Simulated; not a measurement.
# Fe2O2Cl2, a composed functional: a self-consistent calculation at fixed positions

Program: an electronic-structure code (development build), plane waves with its own PAW datasets. The cell is strained, with displaced atoms. It was generated, and needn't be a real material.

## Input

Lengths are in Å, energies in eV and positions fractional. Keys for the starting density, mixing and convergence are left out.

```yaml
crystal:
  lattice:
    - [3.792695, 0.002965, -0.001121]
    - [0.006286, 8.08477, 0.014041]
    - [-0.000986, 0.005828, 3.350955]
  atoms:
    - { symbol: Fe, position: [0.969415, 0.096123, 0.498629], spin: 4.0 }
    - { symbol: Fe, position: [0.498966, 0.909618, 0.002107], spin: 4.0 }
    - { symbol: O, position: [0.998044, 0.900917, 0.023337] }
    - { symbol: O, position: [0.49871, 0.071968, 0.481508] }
    - { symbol: Cl, position: [0.987692, 0.303548, 0.04087] }
    - { symbol: Cl, position: [0.466762, 0.697703, 0.51698] }
kpoints:
  mp_grid: { grid: [5, 3, 5], shift: [0, 0, 0] }
magnetization:
  spin_polarized: true
scf:
  occupations: { method: fermi_dirac }
hamiltonian:
  pseudopotentials: { kind: paw }
  xc:
    exchange: pbe
    correlation: pbe
    exx: { coeff: 0.374, omega: 0.132 }
basis:
  ecutwfc: 420
```

## Result

- Free energy: -12255.9915 eV per cell, -2042.6652 eV per atom (its zero depends on the PAW datasets)
- Energy extrapolated to zero smearing: -12255.9915 eV per cell
- Valence electrons: 58
- k-points at the start of the run: 38
- Spin: collinear
- Total spin moment of the cell: about 10.0 μB

Electrons near each atom are the smooth valence density's integral over a sphere (radii in Å: Fe 1.40, O 0.95, Cl 1.28). The spheres may overlap, only waves up to 11 Å⁻¹ are summed, and the values aren't ionic charges. The spin moments are the program's own, from other spheres that don't overlap.

| Atom | Electrons | Spin moment, μB |
|---|---|---|
| Fe 1 | 15.64 | 3.87 |
| Fe 2 | 15.70 | 3.99 |
| O 3 | 5.75 | 0.43 |
| O 4 | 5.84 | 0.36 |
| Cl 5 | 6.28 | 0.19 |
| Cl 6 | 6.28 | 0.21 |

Long-wave Fourier components of the smooth valence density, as its integral over the cell times exp(-iG·r), in electrons:

| h k l | d, Å | Re | Im |
|---|---|---|---|
| 0 1 0 | 8.085 | 30.5 | 0.49 |
| 0 2 0 | 4.042 | 7.01 | 0.51 |
| 1 0 0 | 3.793 | -0.17 | 1.74 |
| 1 1 0 | 3.436 | 1.51 | -13.7 |
| 1 -1 0 | 3.432 | -3.27 | 17.7 |
| 0 0 1 | 3.351 | -0.16 | -2.14 |
| 0 1 1 | 3.099 | -1.28 | 9.16 |
| 0 1 -1 | 3.092 | 0.93 | 11.3 |
| 1 2 0 | 2.768 | -0.68 | -7.30 |
| 1 -2 0 | 2.764 | -3.45 | 9.36 |
| 0 3 0 | 2.695 | 0.70 | 0.11 |
| 0 2 1 | 2.584 | 0.38 | 28.7 |
| 0 2 -1 | 2.575 | -1.24 | 29.1 |
| 1 0 -1 | 2.512 | -7.00 | -0.16 |

This state isn't known to be the ground state.
